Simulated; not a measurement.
# Nb2H4, PBE0: a self-consistent calculation at fixed positions

Program: an electronic-structure code (development build), plane waves with its own PAW datasets. The cell is strained, with displaced atoms. It was generated, and needn't be a real material.

## Input

Lengths are in Å, energies in eV and positions fractional. Keys for the starting density, mixing and convergence are left out.

```yaml
crystal:
  lattice:
    - [-2.334325, 4.635901, 2.358458]
    - [2.272719, 0.016287, 2.264277]
    - [2.309484, 2.315769, -0.020478]
  atoms:
    - { symbol: Nb, position: [0.997238, 0.99721, 0.981048], spin: 1.0 }
    - { symbol: Nb, position: [0.516244, 0.56391, 0.979449], spin: 1.0 }
    - { symbol: H, position: [0.12228, 0.324833, 0.258695], spin: 0.0 }
    - { symbol: H, position: [0.625598, 0.886444, 0.239129], spin: 0.0 }
    - { symbol: H, position: [0.379683, 0.193235, 0.758047], spin: 0.0 }
    - { symbol: H, position: [0.870641, 0.657889, 0.750408], spin: 0.0 }
kpoints:
  mp_grid: { grid: [4, 7, 7], shift: [0, 0, 0] }
magnetization:
  spin_polarized: true
scf:
  occupations: { method: fermi_dirac }
hamiltonian:
  pseudopotentials: { kind: paw }
  xc: pbe0
basis:
  ecutwfc: 420
```

## Result

- Free energy: -9172.6349 eV per cell, -1528.7725 eV per atom (its zero depends on the PAW datasets)
- Energy extrapolated to zero smearing: -9172.6266 eV per cell
- Valence electrons: 30
- k-points at the start of the run: 99
- Spin: collinear, with every site's spin moment under 0.01 μB

Electrons near each atom are the smooth valence density's integral over a sphere (radii in Å: Nb 1.40, H 0.66). The spheres may overlap, only waves up to 11 Å⁻¹ are summed, and the values aren't ionic charges.

| Atom | Electrons |
|---|---|
| Nb 1 | 11.41 |
| Nb 2 | 11.43 |
| H 3 | 0.73 |
| H 4 | 0.76 |
| H 5 | 0.72 |
| H 6 | 0.76 |

Long-wave Fourier components of the smooth valence density, as its integral over the cell times exp(-iG·r), in electrons:

| h k l | d, Å | Re | Im |
|---|---|---|---|
| 1 0 0 | 5.393 | 0.03 | 1.31 |
| 1 0 1 | 2.788 | -0.16 | 0.71 |
| 0 1 1 | 2.764 | 0.14 | 2.20 |
| 0 1 0 | 2.742 | 0.55 | 2.30 |
| 2 0 0 | 2.696 | 11.7 | -1.00 |
| 0 0 1 | 2.680 | 11.7 | 1.47 |
| 1 1 1 | 2.649 | 10.4 | -1.15 |
| 1 -1 0 | 2.624 | 11.6 | 1.71 |
| 2 0 1 | 2.313 | 7.32 | 0.39 |
| 1 -1 -1 | 2.306 | 7.38 | 0.01 |
| 1 1 0 | 2.297 | 6.81 | -1.93 |
| 1 0 -1 | 2.139 | 0.04 | 0.62 |
| 2 1 1 | 2.118 | 0.44 | 2.69 |
| 2 -1 0 | 2.102 | 0.16 | -0.83 |

This state isn't known to be the ground state.
